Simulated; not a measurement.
# BeCu, r2SCAN: a self-consistent calculation at fixed positions

Program: an electronic-structure code (development build), plane waves with its own PAW datasets. The cell matches entry 9008807 of the Crystallography Open Database, at 0.997 times its volume per atom.

## Input

Lengths are in Å, energies in eV and positions fractional. Keys for the starting density, mixing and convergence are left out.

```yaml
crystal:
  lattice:
    - [2.69559723, 0.0, 0.0]
    - [0.0, 2.69559723, 0.0]
    - [0.0, 0.0, 2.69559723]
  atoms:
    - { symbol: Be, position: [0.0, 0.0, 0.0] }
    - { symbol: Cu, position: [0.5, 0.5, 0.5] }
kpoints:
  mp_grid: { grid: [7, 7, 7], shift: [0.5, 0.5, 0.5] }
magnetization:
  spin_polarized: false
scf:
  occupations: { method: fermi_dirac, width: 0.0175 }
  lower_state_search: "off"
hamiltonian:
  pseudopotentials: { kind: paw }
  xc: r2scan
basis:
  ecutwfc: 500
```

## Result

- Free energy: -6724.7668 eV per cell, -3362.3834 eV per atom (its zero depends on the PAW datasets)
- Energy extrapolated to zero smearing: -6724.7654 eV per cell
- Valence electrons: 21
- k-points at the start of the run: 20
- Spin: not polarised

Electrons near each atom are the smooth valence density's integral over a sphere (radii in Å: Be 1.31, Cu 1.40). The spheres may overlap, only waves up to 11 Å⁻¹ are summed, and the values aren't ionic charges.

| Atom | Electrons |
|---|---|
| Be 1 | 2.16 |
| Cu 2 | 19.07 |

Long-wave Fourier components of the smooth valence density, as its integral over the cell times exp(-iG·r), in electrons:

| h k l | d, Å | Re | Im |
|---|---|---|---|
| 0 0 1 | 2.696 | -13.4 | 0.00 |
| 0 1 0 | 2.696 | -13.4 | 0.00 |
| 1 0 0 | 2.696 | -13.4 | 0.00 |
| 0 1 1 | 1.906 | 10.9 | 0.00 |
| 0 1 -1 | 1.906 | 10.9 | 0.00 |
| 1 0 1 | 1.906 | 10.9 | 0.00 |
| 1 0 -1 | 1.906 | 10.9 | 0.00 |
| 1 1 0 | 1.906 | 10.9 | 0.00 |
| 1 -1 0 | 1.906 | 10.9 | 0.00 |
| 1 1 1 | 1.556 | -9.03 | 0.00 |
| 1 1 -1 | 1.556 | -9.03 | 0.00 |
| 1 -1 1 | 1.556 | -9.03 | 0.00 |
| 1 -1 -1 | 1.556 | -9.03 | 0.00 |
| 0 0 2 | 1.348 | 7.43 | 0.00 |

This state isn't known to be the ground state.
